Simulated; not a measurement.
# CrLi7F8, PBE +U: a self-consistent calculation at fixed positions

Program: an electronic-structure code (development build), plane waves with its own PAW datasets. The cell is a crystal's, with a point defect. It was generated, and needn't be a real material.

## Input

Lengths are in Å, energies in eV and positions fractional. Keys for the starting density, mixing and convergence are left out.

```yaml
crystal:
  lattice:
    - [0.0, 4.01486581, 4.01486581]
    - [4.01486581, 0.0, 4.01486581]
    - [4.01486581, 4.01486581, 0.0]
  atoms:
    - { symbol: Cr, position: [0.0, 0.0, 0.0], spin: 3.0 }
    - { symbol: Li, position: [0.0, 0.0, 0.5] }
    - { symbol: Li, position: [0.0, 0.5, 0.0] }
    - { symbol: Li, position: [0.0, 0.5, 0.5] }
    - { symbol: Li, position: [0.5, 0.0, 0.0] }
    - { symbol: Li, position: [0.5, 0.0, 0.5] }
    - { symbol: Li, position: [0.5, 0.5, 0.0] }
    - { symbol: Li, position: [0.5, 0.5, 0.5] }
    - { symbol: F, position: [0.25, 0.25, 0.25] }
    - { symbol: F, position: [0.25, 0.25, 0.75] }
    - { symbol: F, position: [0.25, 0.75, 0.25] }
    - { symbol: F, position: [0.25, 0.75, 0.75] }
    - { symbol: F, position: [0.75, 0.25, 0.25] }
    - { symbol: F, position: [0.75, 0.25, 0.75] }
    - { symbol: F, position: [0.75, 0.75, 0.25] }
    - { symbol: F, position: [0.75, 0.75, 0.75] }
kpoints:
  mp_grid: { grid: [4, 4, 4], shift: [0.0, 0.0, 0.0] }
magnetization:
  spin_polarized: true
scf:
  occupations: { method: fermi_dirac }
hamiltonian:
  pseudopotentials: { kind: paw }
  xc: pbe
  hubbard:
    projectors: all-electron-ortho-atomic
    sites: [{ species: Cr, l: d, u_eff: 5.87 }]
basis:
  ecutwfc: 420
total_charge: 2
```

## Result

- Free energy: -11310.0029 eV per cell, -706.8752 eV per atom (its zero depends on the PAW datasets)
- Energy extrapolated to zero smearing: -11310.0029 eV per cell
- Valence electrons: 89
- k-points at the start of the run: 8
- Spin: collinear
- Total spin moment of the cell: about 3.0 μB

Electrons near each atom are the smooth valence density's integral over a sphere (radii in Å: Cr 1.40, Li 1.40, F 0.96). The spheres may overlap, only waves up to 11 Å⁻¹ are summed, and the values aren't ionic charges. The spin moments are the program's own, from other spheres that don't overlap.

| Atom | Electrons | Spin moment, μB |
|---|---|---|
| Cr 1 | 13.38 | 2.53 |
| Li 2 | 3.62 | 0.00 |
| Li 3 | 3.62 | 0.00 |
| Li 4 | 3.62 | 0.00 |
| Li 5 | 3.62 | 0.00 |
| Li 6 | 3.62 | 0.00 |
| Li 7 | 3.62 | 0.00 |
| Li 8 | 3.48 | 0.00 |
| F 9 | 6.73 | 0.00 |
| F 10 | 6.73 | -0.01 |
| F 11 | 6.73 | -0.01 |
| F 12 | 6.73 | -0.01 |
| F 13 | 6.73 | -0.01 |
| F 14 | 6.73 | -0.01 |
| F 15 | 6.73 | -0.01 |
| F 16 | 6.73 | 0.00 |

Eigenvalues of the Hubbard occupation matrices (spin up; spin down):

- Cr 1 3d: 0.24 0.24 0.99 0.99 0.99; 0.06 0.06 0.06 0.17 0.17

Long-wave Fourier components of the smooth valence density, as its integral over the cell times exp(-iG·r), in electrons:

| h k l | d, Å | Re | Im |
|---|---|---|---|
| 0 0 1 | 4.636 | 8.92 | 0.00 |
| 0 1 0 | 4.636 | 8.92 | 0.00 |
| 1 0 0 | 4.636 | 8.92 | 0.00 |
| 1 1 1 | 4.636 | 8.92 | 0.00 |
| 0 1 1 | 4.015 | 8.18 | 0.00 |
| 1 0 1 | 4.015 | 8.18 | 0.00 |
| 1 1 0 | 4.015 | 8.18 | 0.00 |
| 0 1 -1 | 2.839 | 7.05 | 0.00 |
| 1 0 -1 | 2.839 | 7.05 | 0.00 |
| 1 1 2 | 2.839 | 7.05 | 0.00 |
| 1 -1 0 | 2.839 | 7.05 | 0.00 |
| 1 2 1 | 2.839 | 7.05 | 0.00 |
| 2 1 1 | 2.839 | 7.05 | 0.00 |
| 0 1 2 | 2.421 | 6.18 | 0.00 |

This state isn't known to be the ground state.
